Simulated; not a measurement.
# Cs2SbAgRh6, PBE: a self-consistent calculation at fixed positions

Program: an electronic-structure code (development build), plane waves with its own PAW datasets. The cell is a known structure type with other elements put in, then strained and with its atoms displaced. It was generated, and needn't be a real material.

## Input

Lengths are in Å, energies in eV and positions fractional. Keys for the starting density, mixing and convergence are left out.

```yaml
crystal:
  lattice:
    - [0.016386, 4.985562, 4.965851]
    - [4.966978, 0.06575, 4.916487]
    - [5.019318, 4.988539, 0.01341]
  atoms:
    - { symbol: Cs, position: [0.274181, 0.259898, 0.251598] }
    - { symbol: Cs, position: [0.751863, 0.737139, 0.736076] }
    - { symbol: Sb, position: [0.007414, 0.958855, 0.022102] }
    - { symbol: Ag, position: [0.514066, 0.474486, 0.502549] }
    - { symbol: Rh, position: [0.774646, 0.21526, 0.276806] }
    - { symbol: Rh, position: [0.233907, 0.771464, 0.245429] }
    - { symbol: Rh, position: [0.257061, 0.748055, 0.737509] }
    - { symbol: Rh, position: [0.75824, 0.239277, 0.771212] }
    - { symbol: Rh, position: [0.197464, 0.260154, 0.78626] }
    - { symbol: Rh, position: [0.791246, 0.739933, 0.269493] }
kpoints:
  mp_grid: { grid: [3, 3, 3], shift: [0.0, 0.0, 0.0] }
magnetization:
  spin_polarized: false
scf:
  occupations: { method: fermi_dirac }
  lower_state_search: "off"
hamiltonian:
  pseudopotentials: { kind: paw }
  xc: pbe
basis:
  ecutwfc: 420
```

## Result

- Free energy: -63822.3537 eV per cell, -6382.2354 eV per atom (its zero depends on the PAW datasets)
- Energy extrapolated to zero smearing: -63822.0387 eV per cell
- Valence electrons: 154
- k-points at the start of the run: 14
- Spin: not polarised

Electrons near each atom are the smooth valence density's integral over a sphere (radii in Å: Cs 1.40, Sb 1.40, Ag 1.40, Rh 1.40). The spheres may overlap, only waves up to 11 Å⁻¹ are summed, and the values aren't ionic charges.

| Atom | Electrons |
|---|---|
| Cs 1 | 6.70 |
| Cs 2 | 6.71 |
| Sb 3 | 14.19 |
| Ag 4 | 18.40 |
| Rh 5 | 16.07 |
| Rh 6 | 16.23 |
| Rh 7 | 16.05 |
| Rh 8 | 16.05 |
| Rh 9 | 16.03 |
| Rh 10 | 16.36 |

Long-wave Fourier components of the smooth valence density, as its integral over the cell times exp(-iG·r), in electrons:

| h k l | d, Å | Re | Im |
|---|---|---|---|
| 1 1 1 | 5.761 | 2.99 | -0.86 |
| 0 0 1 | 5.740 | -4.55 | -1.76 |
| 1 0 0 | 5.736 | 7.62 | 1.17 |
| 0 1 0 | 5.660 | -1.07 | 0.80 |
| 0 1 1 | 4.984 | 44.2 | -6.17 |
| 1 0 1 | 4.954 | 43.2 | -10.5 |
| 1 1 0 | 4.934 | 45.4 | 3.75 |
| 1 1 2 | 3.538 | 7.03 | -3.08 |
| 1 0 -1 | 3.520 | 9.51 | -2.54 |
| 2 1 1 | 3.518 | 9.95 | -1.03 |
| 1 2 1 | 3.494 | 6.84 | 5.05 |
| 1 -1 0 | 3.489 | 6.42 | -2.67 |
| 0 1 -1 | 3.474 | 6.35 | 5.23 |
| 0 1 2 | 3.015 | 5.11 | -3.09 |

This state isn't known to be the ground state.
